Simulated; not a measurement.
# NaCd4P3, PBE: a self-consistent calculation at fixed positions

Program: an electronic-structure code (development build), plane waves with its own PAW datasets. The cell is a known structure type with other elements put in, at an estimated volume. It was generated, and needn't be a real material.

## Input

Lengths are in Å, energies in eV and positions fractional. Keys for the starting density, mixing and convergence are left out.

```yaml
crystal:
  lattice:
    - [2.170199, 3.758888, 0.0]
    - [-2.170199, 3.758888, 0.0]
    - [0.0, -2.505925, 10.939174]
  atoms:
    - { symbol: Na, position: [0.5, 0.5, 0.5] }
    - { symbol: Cd, position: [0.09568, 0.09568, 0.28704] }
    - { symbol: Cd, position: [0.90432, 0.90432, 0.71296] }
    - { symbol: Cd, position: [0.29908, 0.29908, 0.89724] }
    - { symbol: Cd, position: [0.70092, 0.70092, 0.10276] }
    - { symbol: P, position: [0.22053, 0.22053, 0.66159] }
    - { symbol: P, position: [0.77947, 0.77947, 0.33841] }
    - { symbol: P, position: [0.0, 0.0, 0.0] }
kpoints:
  mp_grid: { grid: [5, 5, 2], shift: [0.0, 0.0, 0.5] }
magnetization:
  spin_polarized: false
scf:
  occupations: { method: fermi_dirac }
  lower_state_search: "off"
hamiltonian:
  pseudopotentials: { kind: paw }
  xc: pbe
basis:
  ecutwfc: 420
```

## Result

- Free energy: -36772.6065 eV per cell, -4596.5758 eV per atom (its zero depends on the PAW datasets)
- Energy extrapolated to zero smearing: -36772.5986 eV per cell
- Valence electrons: 104
- k-points at the start of the run: 15
- Spin: not polarised

Electrons near each atom are the smooth valence density's integral over a sphere (radii in Å: Na 1.40, Cd 1.40, P 1.39). The spheres may overlap, only waves up to 11 Å⁻¹ are summed, and the values aren't ionic charges.

| Atom | Electrons |
|---|---|
| Na 1 | 8.24 |
| Cd 2 | 18.80 |
| Cd 3 | 18.80 |
| Cd 4 | 18.74 |
| Cd 5 | 18.74 |
| P 6 | 4.53 |
| P 7 | 4.53 |
| P 8 | 4.44 |

Long-wave Fourier components of the smooth valence density, as its integral over the cell times exp(-iG·r), in electrons:

| h k l | d, Å | Re | Im |
|---|---|---|---|
| 0 0 1 | 10.939 | 12.9 | 0.00 |
| 0 0 2 | 5.470 | -13.2 | 0.00 |
| 0 1 0 | 3.735 | 12.3 | 0.00 |
| 1 0 0 | 3.735 | 12.3 | 0.00 |
| 1 1 -1 | 3.735 | 12.3 | 0.00 |
| 0 1 -1 | 3.664 | -8.87 | 0.00 |
| 1 0 -1 | 3.664 | -8.87 | 0.00 |
| 1 1 0 | 3.664 | -8.87 | 0.00 |
| 0 0 3 | 3.646 | 9.17 | 0.00 |
| 0 1 1 | 3.417 | 0.84 | 0.00 |
| 1 0 1 | 3.417 | 0.84 | 0.00 |
| 1 1 -2 | 3.417 | 0.84 | 0.00 |
| 0 1 -2 | 3.262 | -57.7 | 0.00 |
| 1 0 -2 | 3.262 | -57.7 | 0.00 |

This state isn't known to be the ground state.
